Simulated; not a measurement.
# Ca2Sn2B4O12, a composed functional: a self-consistent calculation at fixed positions

Program: an electronic-structure code (development build), plane waves with its own PAW datasets. The cell is strained, with displaced atoms. It was generated, and needn't be a real material.

## Input

Lengths are in Å, energies in eV and positions fractional. Keys for the starting density, mixing and convergence are left out.

```yaml
crystal:
  lattice:
    - [4.9712, 2.796985, -5.436853]
    - [-2.365324, 4.076752, 0.046887]
    - [2.402437, 1.440076, 5.383242]
  atoms:
    - { symbol: Ca, position: [0.998437, 0.003639, 0.997038] }
    - { symbol: Ca, position: [0.501144, 0.500675, 0.503013] }
    - { symbol: Sn, position: [0.997412, 0.500574, 0.501098] }
    - { symbol: Sn, position: [0.503065, 0.999278, 0.000956] }
    - { symbol: B, position: [0.260667, 0.49793, 0.977681] }
    - { symbol: B, position: [0.762892, 0.999278, 0.476371] }
    - { symbol: B, position: [0.24135, 0.004739, 0.521073] }
    - { symbol: B, position: [0.737109, 0.497786, 0.021196] }
    - { symbol: O, position: [0.392563, 0.335873, 0.116688] }
    - { symbol: O, position: [0.896612, 0.840588, 0.619001] }
    - { symbol: O, position: [0.273884, 0.782677, 0.002237] }
    - { symbol: O, position: [0.772459, 0.282261, 0.501195] }
    - { symbol: O, position: [0.109326, 0.380967, 0.827504] }
    - { symbol: O, position: [0.606751, 0.884561, 0.335525] }
    - { symbol: O, position: [0.109484, 0.16749, 0.383355] }
    - { symbol: O, position: [0.60618, 0.66746, 0.881953] }
    - { symbol: O, position: [0.226725, 0.716192, 0.503335] }
    - { symbol: O, position: [0.723126, 0.2172, 0.001413] }
    - { symbol: O, position: [0.390297, 0.114613, 0.667453] }
    - { symbol: O, position: [0.890274, 0.620261, 0.16596] }
kpoints:
  mp_grid: { grid: [3, 4, 3], shift: [0.5, 0.5, 0.5] }
magnetization:
  spin_polarized: false
scf:
  occupations: { method: fermi_dirac }
  lower_state_search: "off"
hamiltonian:
  pseudopotentials: { kind: paw }
  xc:
    exchange: { pbe: { weight: 1.0, kappa: 0.779, mu: 0.1721 } }
    correlation: pbe
basis:
  ecutwfc: 420
```

## Result

- Free energy: -22971.8102 eV per cell, -1148.5905 eV per atom (its zero depends on the PAW datasets)
- Energy extrapolated to zero smearing: -22971.8102 eV per cell
- Valence electrons: 132
- k-points at the start of the run: 18
- Spin: not polarised

Electrons near each atom are the smooth valence density's integral over a sphere (radii in Å: Ca 1.40, Sn 1.40, B 1.15, O 0.95). The spheres may overlap, only waves up to 11 Å⁻¹ are summed, and the values aren't ionic charges.

| Atom | Electrons |
|---|---|
| Ca 1 | 8.54 |
| Ca 2 | 8.55 |
| Sn 3 | 12.85 |
| Sn 4 | 12.87 |
| B 5 | 5.37 |
| B 6 | 5.38 |
| B 7 | 5.46 |
| B 8 | 5.38 |
| O 9 | 5.90 |
| O 10 | 5.91 |
| O 11 | 5.92 |
| O 12 | 5.94 |
| O 13 | 5.91 |
| O 14 | 5.90 |
| O 15 | 5.91 |
| O 16 | 5.91 |
| O 17 | 5.91 |
| O 18 | 5.96 |
| O 19 | 5.93 |
| O 20 | 5.89 |

Long-wave Fourier components of the smooth valence density, as the integral over the cell of the density times exp(-iG·r), in electrons:

| h k l | d, Å | Re | Im |
|---|---|---|---|
| 1 0 0 | 7.569 | -0.26 | 0.23 |
| 0 0 1 | 5.829 | -0.20 | 0.58 |
| 1 0 -1 | 5.400 | -19.1 | -0.10 |
| 0 1 0 | 4.713 | 0.32 | -0.17 |
| 1 0 1 | 4.100 | -9.82 | 0.60 |
| 1 -1 0 | 4.023 | -9.65 | 0.35 |
| 1 1 0 | 3.978 | -9.33 | -0.01 |
| 2 0 0 | 3.784 | 15.3 | -0.25 |
| 0 1 1 | 3.685 | 14.9 | 0.05 |
| 2 0 -1 | 3.675 | -0.18 | -0.73 |
| 0 1 -1 | 3.645 | 14.7 | 0.10 |
| 1 -1 -1 | 3.585 | 0.37 | 0.03 |
| 1 1 -1 | 3.517 | -0.06 | 0.07 |
| 1 1 1 | 3.095 | 0.20 | 0.66 |

This state isn't known to be the ground state.
